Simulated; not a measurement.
# Zn4Ag2Au, a composed functional: a self-consistent calculation at fixed positions

Program: an electronic-structure code (development build), plane waves with its own PAW datasets. The cell is a crystal's, with a point defect. It was generated, and needn't be a real material.

## Input

Lengths are in Å, energies in eV and positions fractional. Keys for the starting density, mixing and convergence are left out.

```yaml
crystal:
  lattice:
    - [-3.04459, 6.105989, 3.124797]
    - [3.004708, -0.014492, 3.113899]
    - [2.977531, 3.013122, 0.012686]
  atoms:
    - { symbol: Zn, position: [0.077815, 0.435061, 0.267109] }
    - { symbol: Zn, position: [0.576916, 0.850218, 0.247168] }
    - { symbol: Zn, position: [0.42927, 0.181813, 0.601568] }
    - { symbol: Zn, position: [0.862329, 0.66207, 0.701279] }
    - { symbol: Ag, position: [0.009381, 0.03156, 0.935557] }
    - { symbol: Ag, position: [0.450684, 0.553821, 0.965037] }
    - { symbol: Au, position: [0.204362, 0.726651, 0.608021] }
kpoints:
  mp_grid: { grid: [3, 5, 5], shift: [0.5, 0.5, 0.5] }
magnetization:
  spin_polarized: false
scf:
  occupations: { method: methfessel_paxton, width: 0.2335 }
  lower_state_search: "off"
hamiltonian:
  pseudopotentials: { kind: paw }
  xc: { exchange: slater, correlation: vwn5 }
basis:
  ecutwfc: 420
```

## Result

- Free energy: -40767.8801 eV per cell, -5823.9829 eV per atom (its zero depends on the PAW datasets)
- Energy extrapolated to zero smearing: -40767.8796 eV per cell
- Valence electrons: 105
- k-points at the start of the run: 38
- Spin: not polarised

Electrons near each atom are the smooth valence density's integral over a sphere (radii in Å: Zn 1.40, Ag 1.40, Au 1.40). The spheres may overlap, only waves up to 11 Å⁻¹ are summed, and the values aren't ionic charges.

| Atom | Electrons |
|---|---|
| Zn 1 | 11.81 |
| Zn 2 | 11.39 |
| Zn 3 | 11.60 |
| Zn 4 | 11.30 |
| Ag 5 | 18.42 |
| Ag 6 | 18.45 |
| Au 7 | 18.22 |

Long-wave Fourier components of the smooth valence density, as its integral over the cell times exp(-iG·r), in electrons:

| h k l | d, Å | Re | Im |
|---|---|---|---|
| 1 0 0 | 7.085 | 2.83 | -19.3 |
| 0 1 0 | 3.732 | -5.58 | 18.8 |
| 1 0 1 | 3.644 | 5.81 | 12.6 |
| 0 1 1 | 3.623 | -6.33 | -1.41 |
| 2 0 0 | 3.543 | 28.8 | 0.26 |
| 1 -1 0 | 3.534 | 7.77 | 6.89 |
| 1 1 1 | 3.511 | 15.7 | 7.11 |
| 0 0 1 | 3.492 | 5.22 | 12.7 |
| 1 1 0 | 3.110 | 5.05 | 5.16 |
| 2 0 1 | 3.036 | 2.27 | -3.00 |
| 1 -1 -1 | 3.001 | 3.74 | 10.1 |
| 2 1 1 | 2.818 | 7.85 | 6.62 |
| 2 -1 0 | 2.793 | 0.21 | 5.59 |
| 1 0 -1 | 2.789 | -2.99 | 0.41 |

This state isn't known to be the ground state.
